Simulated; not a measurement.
# SMg2, HSE06: a self-consistent calculation at fixed positions

Program: an electronic-structure code (development build), plane waves with its own PAW datasets. The cell is a known structure type with other elements put in, at an estimated volume. It was generated, and needn't be a real material.

## Input

Lengths are in Å, energies in eV and positions fractional. Keys for the starting density, mixing and convergence are left out.

```yaml
crystal:
  lattice:
    - [1.57342, 2.725242, 0.0]
    - [-1.57342, 2.725242, 0.0]
    - [-1.57342, 0.908411, 5.29163]
  atoms:
    - { symbol: S, position: [0.0, 0.0, 0.0] }
    - { symbol: Mg, position: [0.25, 0.5, 0.75] }
    - { symbol: Mg, position: [0.75, 0.5, 0.25] }
kpoints:
  mp_grid: { grid: [5, 5, 2], shift: [0, 0, 0] }
magnetization:
  spin_polarized: false
scf:
  occupations: { method: gaussian, width: 0.1657 }
hamiltonian:
  pseudopotentials: { kind: paw }
  xc: hse06
basis:
  ecutwfc: 420
```

## Result

The hybrid ran on the mesh above. Its free energy and density were then corrected to a 7×7×4 mesh, by adding the change that a PBE run showed between the two meshes.

- Free energy: -4751.2049 eV per cell, -1583.7350 eV per atom (its zero depends on the PAW datasets)
- Valence electrons: 26
- k-points at the start of the run: 18
- Spin: not polarised

Electrons near each atom are the smooth valence density's integral over a sphere (radii in Å: S 1.32, Mg 1.40). The spheres may overlap, only waves up to 11 Å⁻¹ are summed, and the values aren't ionic charges.

| Atom | Electrons |
|---|---|
| S 1 | 5.96 |
| Mg 2 | 9.61 |
| Mg 3 | 9.61 |

Long-wave Fourier components of the smooth valence density, as its integral over the cell times exp(-iG·r), in electrons:

| h k l | d, Å | Re | Im |
|---|---|---|---|
| 0 0 1 | 5.292 | 4.58 | 0.00 |
| 0 1 1 | 2.686 | 2.20 | 0.00 |
| 1 0 0 | 2.686 | 2.19 | 0.00 |
| 1 1 0 | 2.686 | 2.19 | 0.00 |
| 0 0 2 | 2.646 | -11.1 | 0.00 |
| 0 1 0 | 2.578 | -11.1 | 0.00 |
| 1 0 -1 | 2.578 | -11.2 | 0.00 |
| 1 1 1 | 2.578 | -11.2 | 0.00 |
| 0 1 2 | 2.247 | 13.7 | 0.00 |
| 1 0 1 | 2.247 | 13.7 | 0.00 |
| 1 1 -1 | 2.247 | 13.7 | 0.00 |
| 1 1 2 | 2.068 | 0.91 | 0.00 |
| 0 1 -1 | 2.068 | 0.90 | 0.00 |
| 1 0 -2 | 2.068 | 0.91 | 0.00 |

This state isn't known to be the ground state.
